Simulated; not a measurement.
# Ti2Cs2S4, PBE +U: a self-consistent calculation at fixed positions

Program: an electronic-structure code (development build), plane waves with its own PAW datasets. The cell is a known structure type with other elements put in, at an estimated volume. It was generated, and needn't be a real material.

## Input

Lengths are in Å, energies in eV and positions fractional. Keys for the starting density, mixing and convergence are left out.

```yaml
crystal:
  lattice:
    - [3.66976368, 5.95707849, 0.0]
    - [3.66976368, -5.95707849, 0.0]
    - [2.06692633, 0.0, -5.11583243]
  atoms:
    - { symbol: Ti, position: [0.9976, 0.0024, 0.75], spin: 1, spin_axis: [1.0, 0.0, 0.0] }
    - { symbol: Ti, position: [0.0024, 0.9976, 0.25], spin: 1, spin_axis: [-0.5, 0.86602, 0.0] }
    - { symbol: Cs, position: [0.3553, 0.6447, 0.75] }
    - { symbol: Cs, position: [0.6447, 0.3553, 0.25] }
    - { symbol: S, position: [0.2966, 0.0844, 0.9019] }
    - { symbol: S, position: [0.9156, 0.7034, 0.5981] }
    - { symbol: S, position: [0.7034, 0.9156, 0.0981] }
    - { symbol: S, position: [0.0844, 0.2966, 0.4019] }
kpoints:
  mp_grid: { grid: [3, 3, 4], shift: [0.5, 0.5, 0.5] }
magnetization:
  noncollinear: true
  spin_orbit: false
scf:
  occupations: { method: fermi_dirac }
hamiltonian:
  pseudopotentials: { kind: paw }
  xc: pbe
  hubbard:
    projectors: all-electron-ortho-atomic
    sites: [{ species: Ti, l: d, u_eff: 2.84 }]
basis:
  ecutwfc: 420
```

## Result

- Free energy: -19954.6691 eV per cell, -2494.3336 eV per atom (its zero depends on the PAW datasets)
- Energy extrapolated to zero smearing: -19954.6689 eV per cell
- Valence electrons: 66
- k-points at the start of the run: 36
- Spin: spinor wavefunctions
- Total spin moment of the cell: about (1.0, 1.7, 0.0) μB

Electrons near each atom are the smooth valence density's integral over a sphere (radii in Å: Ti 1.40, Cs 1.40, S 1.32). The spheres may overlap, only waves up to 11 Å⁻¹ are summed, and the values aren't ionic charges. The spin moments are the program's own, under a smooth weight round each atom that overlaps its neighbours', so an atom can show some of a neighbour's spin and they needn't add up to the total.

| Atom | Electrons | Spin moment (x, y, z), μB |
|---|---|---|
| Ti 1 | 11.40 | 0.41, 0.71, 0.00 |
| Ti 2 | 11.40 | 0.41, 0.71, 0.00 |
| Cs 3 | 6.71 | 0.00, 0.00, 0.00 |
| Cs 4 | 6.71 | 0.00, 0.00, 0.00 |
| S 5 | 5.50 | -0.01, -0.01, 0.00 |
| S 6 | 5.50 | -0.01, -0.01, 0.00 |
| S 7 | 5.50 | -0.01, -0.01, 0.00 |
| S 8 | 5.50 | -0.01, -0.01, 0.00 |

Eigenvalues of the Hubbard occupation matrices (spin and orbital together):

- Ti 1 3d: 0.11 0.13 0.15 0.16 0.22 0.23 0.25 0.26 0.62 0.67
- Ti 2 3d: 0.11 0.13 0.15 0.16 0.22 0.23 0.25 0.26 0.62 0.67

Long-wave Fourier components of the smooth valence density, as its integral over the cell times exp(-iG·r), in electrons:

| h k l | d, Å | Re | Im |
|---|---|---|---|
| 1 -1 0 | 5.957 | 22.0 | 0.00 |
| 0 1 0 | 5.909 | 18.2 | 0.00 |
| 1 0 0 | 5.909 | 18.2 | 0.00 |
| 0 1 1 | 4.697 | -2.37 | 0.00 |
| 1 0 1 | 4.697 | 2.37 | 0.00 |
| 1 -1 1 | 3.881 | -0.74 | 0.00 |
| 1 -1 -1 | 3.881 | 0.74 | 0.00 |
| 1 -2 0 | 3.430 | 21.0 | 0.00 |
| 2 -1 0 | 3.430 | 21.0 | 0.00 |
| 1 1 0 | 3.402 | 14.0 | 0.00 |
| 0 1 -1 | 3.364 | 13.3 | 0.00 |
| 1 0 -1 | 3.364 | -13.3 | 0.00 |
| 1 -2 -1 | 3.136 | 3.77 | 0.00 |
| 2 -1 1 | 3.136 | -3.77 | 0.00 |

This state isn't known to be the ground state.
